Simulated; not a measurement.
# Lu4B4Ru4, PBE: a self-consistent calculation at fixed positions

Program: an electronic-structure code (development build), plane waves with its own PAW datasets. The cell is a known structure type with other elements put in, at an estimated volume. It was generated, and needn't be a real material.

## Input

Lengths are in Å, energies in eV and positions fractional. Keys for the starting density, mixing and convergence are left out.

```yaml
crystal:
  lattice:
    - [6.422226, 0.0, 0.0]
    - [0.0, 3.730918, 0.0]
    - [0.0, 0.0, 7.381794]
  atoms:
    - { symbol: Lu, position: [0.02488, 0.25, 0.67835] }
    - { symbol: Lu, position: [0.47512, 0.75, 0.17835] }
    - { symbol: Lu, position: [0.52488, 0.25, 0.82165] }
    - { symbol: Lu, position: [0.97512, 0.75, 0.32165] }
    - { symbol: B, position: [0.2742, 0.25, 0.3765] }
    - { symbol: B, position: [0.2258, 0.75, 0.8765] }
    - { symbol: B, position: [0.7742, 0.25, 0.1235] }
    - { symbol: B, position: [0.7258, 0.75, 0.6235] }
    - { symbol: Ru, position: [0.1378, 0.25, 0.0572] }
    - { symbol: Ru, position: [0.3622, 0.75, 0.5572] }
    - { symbol: Ru, position: [0.6378, 0.25, 0.4428] }
    - { symbol: Ru, position: [0.8622, 0.75, 0.9428] }
kpoints:
  mp_grid: { grid: [3, 5, 3], shift: [0.5, 0.5, 0.5] }
magnetization:
  spin_polarized: false
scf:
  occupations: { method: gaussian, width: 0.0283 }
  lower_state_search: "off"
hamiltonian:
  pseudopotentials: { kind: paw }
  xc: pbe
basis:
  ecutwfc: 420
```

## Result

- Free energy: -83071.7701 eV per cell, -6922.6475 eV per atom (its zero depends on the PAW datasets)
- Energy extrapolated to zero smearing: -83071.7675 eV per cell
- Valence electrons: 176
- k-points at the start of the run: 12
- Spin: not polarised

Electrons near each atom are the smooth valence density's integral over a sphere (radii in Å: Lu 1.40, B 1.15, Ru 1.40). The spheres may overlap, only waves up to 11 Å⁻¹ are summed, and the values aren't ionic charges.

| Atom | Electrons |
|---|---|
| Lu 1 | 23.08 |
| Lu 2 | 23.08 |
| Lu 3 | 23.08 |
| Lu 4 | 23.08 |
| B 5 | 2.68 |
| B 6 | 2.68 |
| B 7 | 2.68 |
| B 8 | 2.68 |
| Ru 9 | 15.27 |
| Ru 10 | 15.27 |
| Ru 11 | 15.27 |
| Ru 12 | 15.27 |

Long-wave Fourier components of the smooth valence density, as its integral over the cell times exp(-iG·r), in electrons:

| h k l | d, Å | Re | Im |
|---|---|---|---|
| 1 0 1 | 4.845 | -3.85 | 0.00 |
| 1 0 -1 | 4.845 | -3.85 | 0.00 |
| 0 0 2 | 3.691 | -13.3 | 0.00 |
| 0 1 1 | 3.330 | 46.2 | 0.00 |
| 0 1 -1 | 3.330 | -46.2 | 0.00 |
| 2 0 0 | 3.211 | 55.5 | 0.00 |
| 1 0 2 | 3.200 | -23.2 | 0.00 |
| 1 0 -2 | 3.200 | 23.2 | 0.00 |
| 1 1 1 | 2.956 | -18.8 | 0.00 |
| 1 1 -1 | 2.956 | -18.8 | 0.00 |
| 1 -1 1 | 2.956 | 18.8 | 0.00 |
| 1 -1 -1 | 2.956 | 18.8 | 0.00 |
| 2 0 1 | 2.945 | 6.85 | 0.00 |
| 2 0 -1 | 2.945 | -6.85 | 0.00 |

This state isn't known to be the ground state.
